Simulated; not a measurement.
# Nb4O5FLi, r2SCAN: a self-consistent calculation at fixed positions

Program: an electronic-structure code (development build), plane waves with its own PAW datasets. The cell is a known structure type with other elements put in, at an estimated volume. It was generated, and needn't be a real material.

## Input

Lengths are in Å, energies in eV and positions fractional. Keys for the starting density, mixing and convergence are left out.

```yaml
crystal:
  lattice:
    - [3.939904, 0.0, 0.0]
    - [0.0, 3.939904, 0.0]
    - [0.0, 0.0, 7.94334]
  atoms:
    - { symbol: Nb, position: [0.5, 0.0, 0.0] }
    - { symbol: Nb, position: [0.0, 0.5, 0.0] }
    - { symbol: O, position: [0.0, 0.0, 0.0] }
    - { symbol: Nb, position: [0.5, 0.5, 0.2396] }
    - { symbol: Nb, position: [0.5, 0.5, 0.7604] }
    - { symbol: F, position: [0.5, 0.5, 0.5] }
    - { symbol: O, position: [0.0, 0.5, 0.252] }
    - { symbol: O, position: [0.5, 0.0, 0.252] }
    - { symbol: O, position: [0.0, 0.5, 0.748] }
    - { symbol: O, position: [0.5, 0.0, 0.748] }
    - { symbol: Li, position: [0.0, 0.0, 0.5] }
kpoints:
  mp_grid: { grid: [5, 5, 3], shift: [0.0, 0.0, 0.0] }
magnetization:
  spin_polarized: false
scf:
  occupations: { method: fermi_dirac }
  lower_state_search: "off"
hamiltonian:
  pseudopotentials: { kind: paw }
  xc: r2scan
basis:
  ecutwfc: 500
```

## Result

- Free energy: -22120.7730 eV per cell, -2010.9794 eV per atom (its zero depends on the PAW datasets)
- Energy extrapolated to zero smearing: -22120.7480 eV per cell
- Valence electrons: 92
- k-points at the start of the run: 12
- Spin: not polarised

Electrons near each atom are the smooth valence density's integral over a sphere (radii in Å: Nb 1.40, O 0.95, F 0.96, Li 1.40). The spheres may overlap, only waves up to 11 Å⁻¹ are summed, and the values aren't ionic charges.

| Atom | Electrons |
|---|---|
| Nb 1 | 12.52 |
| Nb 2 | 12.52 |
| O 3 | 6.05 |
| Nb 4 | 12.30 |
| Nb 5 | 12.30 |
| F 6 | 6.82 |
| O 7 | 5.92 |
| O 8 | 5.92 |
| O 9 | 5.92 |
| O 10 | 5.92 |
| Li 11 | 2.19 |

Long-wave Fourier components of the smooth valence density, as its integral over the cell times exp(-iG·r), in electrons:

| h k l | d, Å | Re | Im |
|---|---|---|---|
| 0 0 1 | 7.943 | 21.1 | 0.00 |
| 0 0 2 | 3.972 | -6.73 | 0.00 |
| 0 1 0 | 3.940 | -16.6 | 0.00 |
| 1 0 0 | 3.940 | -16.6 | 0.00 |
| 0 1 1 | 3.530 | 7.39 | 0.00 |
| 0 1 -1 | 3.530 | 7.39 | 0.00 |
| 1 0 1 | 3.530 | 7.39 | 0.00 |
| 1 0 -1 | 3.530 | 7.39 | 0.00 |
| 0 1 2 | 2.797 | 12.7 | 0.00 |
| 0 1 -2 | 2.797 | 12.7 | 0.00 |
| 1 0 2 | 2.797 | 12.7 | 0.00 |
| 1 0 -2 | 2.797 | 12.7 | 0.00 |
| 1 1 0 | 2.786 | -5.80 | 0.00 |
| 1 -1 0 | 2.786 | -5.80 | 0.00 |

This state isn't known to be the ground state.
